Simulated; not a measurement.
# RhLaO2, a composed functional: a self-consistent calculation at fixed positions

Program: an electronic-structure code (development build), plane waves with its own PAW datasets. The cell is a known structure type with other elements put in, then strained and with its atoms displaced. It was generated, and needn't be a real material.

## Input

Lengths are in Å, energies in eV and positions fractional. Keys for the starting density, mixing and convergence are left out.

```yaml
crystal:
  lattice:
    - [3.363628, -0.000641, 0.00719]
    - [-1.682369, 2.92152, -0.007544]
    - [-1.67065, 0.966858, 5.303779]
  atoms:
    - { symbol: Rh, position: [0.007094, 0.999245, 0.995922] }
    - { symbol: La, position: [0.48311, 0.496256, 0.501315] }
    - { symbol: O, position: [0.23938, 0.741109, 0.753258] }
    - { symbol: O, position: [0.750612, 0.247256, 0.259976] }
kpoints:
  mp_grid: { grid: [6, 6, 4], shift: [0.0, 0.0, 0.0] }
magnetization:
  spin_polarized: false
scf:
  occupations: { method: fermi_dirac }
  lower_state_search: "off"
hamiltonian:
  pseudopotentials: { kind: paw }
  xc: { exchange: { b88: 0.34, rpw86: 0.66 }, correlation: pbe }
basis:
  ecutwfc: 420
```

## Result

- Free energy: -13877.0894 eV per cell, -3469.2723 eV per atom (its zero depends on the PAW datasets)
- Energy extrapolated to zero smearing: -13876.9944 eV per cell
- Valence electrons: 40
- k-points at the start of the run: 76
- Spin: not polarised

Electrons near each atom are the smooth valence density's integral over a sphere (radii in Å: Rh 1.40, La 1.40, O 0.95). The spheres may overlap, only waves up to 11 Å⁻¹ are summed, and the values aren't ionic charges.

| Atom | Electrons |
|---|---|
| Rh 1 | 16.01 |
| La 2 | 8.60 |
| O 3 | 5.70 |
| O 4 | 5.71 |

Long-wave Fourier components of the smooth valence density, as its integral over the cell times exp(-iG·r), in electrons:

| h k l | d, Å | Re | Im |
|---|---|---|---|
| 0 0 1 | 5.309 | 6.57 | 0.45 |
| 0 1 0 | 2.875 | 6.40 | -0.06 |
| 1 0 0 | 2.868 | 6.87 | -0.84 |
| 1 -1 -1 | 2.865 | 6.60 | -1.13 |
| 1 -1 0 | 2.742 | 4.96 | -0.15 |
| 0 1 1 | 2.740 | 4.98 | 0.40 |
| 1 0 -1 | 2.735 | 4.93 | -0.92 |
| 0 0 2 | 2.654 | 4.65 | 1.12 |
| 0 1 -1 | 2.358 | 18.3 | 0.47 |
| 1 0 1 | 2.354 | 18.2 | 0.00 |
| 1 -1 -2 | 2.347 | 18.1 | -0.04 |
| 1 -1 1 | 2.156 | 6.01 | -0.32 |
| 0 1 2 | 2.150 | 6.16 | 0.40 |
| 1 0 -2 | 2.148 | 5.78 | -0.94 |

This state isn't known to be the ground state.
